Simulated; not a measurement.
# I2Na2O4F3H, PBE: a self-consistent calculation at fixed positions

Program: an electronic-structure code (development build), plane waves with its own PAW datasets. The cell is a crystal's, with a point defect. It was generated, and needn't be a real material.

## Input

Lengths are in Å, energies in eV and positions fractional. Keys for the starting density, mixing and convergence are left out.

```yaml
crystal:
  lattice:
    - [3.495254, 3.531015, -0.074521]
    - [3.596811, -3.627758, 0.074761]
    - [-0.000254, 0.150858, -7.549802]
  atoms:
    - { symbol: I, position: [0.501783, 0.453378, 0.73376] }
    - { symbol: I, position: [0.434126, 0.51494, 0.258689] }
    - { symbol: Na, position: [0.008501, 0.998094, 0.974082] }
    - { symbol: Na, position: [0.010087, 0.055381, 0.506232] }
    - { symbol: O, position: [0.668415, 0.301301, 0.93982] }
    - { symbol: O, position: [0.295672, 0.682428, 0.430713] }
    - { symbol: O, position: [0.341512, 0.68218, 0.081062] }
    - { symbol: O, position: [0.657258, 0.319086, 0.570654] }
    - { symbol: F, position: [0.235054, 0.127198, 0.744087] }
    - { symbol: F, position: [0.723388, 0.805858, 0.273853] }
    - { symbol: H, position: [0.173462, 0.286139, 0.26214] }
    - { symbol: F, position: [0.822433, 0.778004, 0.762661] }
kpoints:
  mp_grid: { grid: [4, 4, 3], shift: [0.5, 0.0, 0.0] }
magnetization:
  spin_polarized: true
scf:
  occupations: { method: gaussian, width: 0.2123 }
hamiltonian:
  pseudopotentials: { kind: paw }
  xc: pbe
total_charge: -1
basis:
  ecutwfc: 420
```

## Result

- Free energy: -22694.2632 eV per cell, -1891.1886 eV per atom (its zero depends on the PAW datasets)
- Energy extrapolated to zero smearing: -22694.2356 eV per cell
- Valence electrons: 99
- k-points at the start of the run: 24
- Spin: collinear
- Total spin moment of the cell: about -0.8 μB

Electrons near each atom are the smooth valence density's integral over a sphere (radii in Å: I 1.40, Na 1.40, O 0.95, F 0.96, H 0.66). The spheres may overlap, only waves up to 11 Å⁻¹ are summed, and the values aren't ionic charges. The spin moments are the program's own, from other spheres that don't overlap.

| Atom | Electrons | Spin moment, μB |
|---|---|---|
| I 1 | 16.35 | -0.05 |
| I 2 | 16.69 | 0.00 |
| Na 3 | 8.42 | 0.00 |
| Na 4 | 8.37 | 0.00 |
| O 5 | 5.61 | -0.04 |
| O 6 | 5.93 | 0.00 |
| O 7 | 5.89 | 0.00 |
| O 8 | 6.08 | -0.06 |
| F 9 | 6.74 | -0.08 |
| F 10 | 6.73 | 0.00 |
| H 11 | 0.72 | 0.00 |
| F 12 | 6.69 | -0.09 |

Long-wave Fourier components of the smooth valence density, as its integral over the cell times exp(-iG·r), in electrons:

| h k l | d, Å | Re | Im |
|---|---|---|---|
| 0 0 1 | 7.545 | -3.22 | 7.07 |
| 0 1 0 | 5.107 | -12.1 | 1.74 |
| 1 0 0 | 4.967 | -17.5 | -1.50 |
| 0 1 -1 | 4.286 | -14.0 | -3.74 |
| 1 0 1 | 4.205 | -5.75 | 5.58 |
| 0 1 1 | 4.174 | 18.6 | 8.16 |
| 1 0 -1 | 4.095 | 7.88 | -3.10 |
| 0 0 2 | 3.772 | -14.8 | 2.27 |
| 1 -1 0 | 3.576 | 38.1 | 1.22 |
| 1 1 0 | 3.545 | 39.1 | 5.11 |
| 1 -1 1 | 3.284 | 21.3 | 5.53 |
| 1 1 1 | 3.209 | 1.20 | 0.10 |
| 1 1 -1 | 3.208 | -2.26 | 2.41 |
| 1 -1 -1 | 3.182 | -23.9 | -8.90 |

This state isn't known to be the ground state.
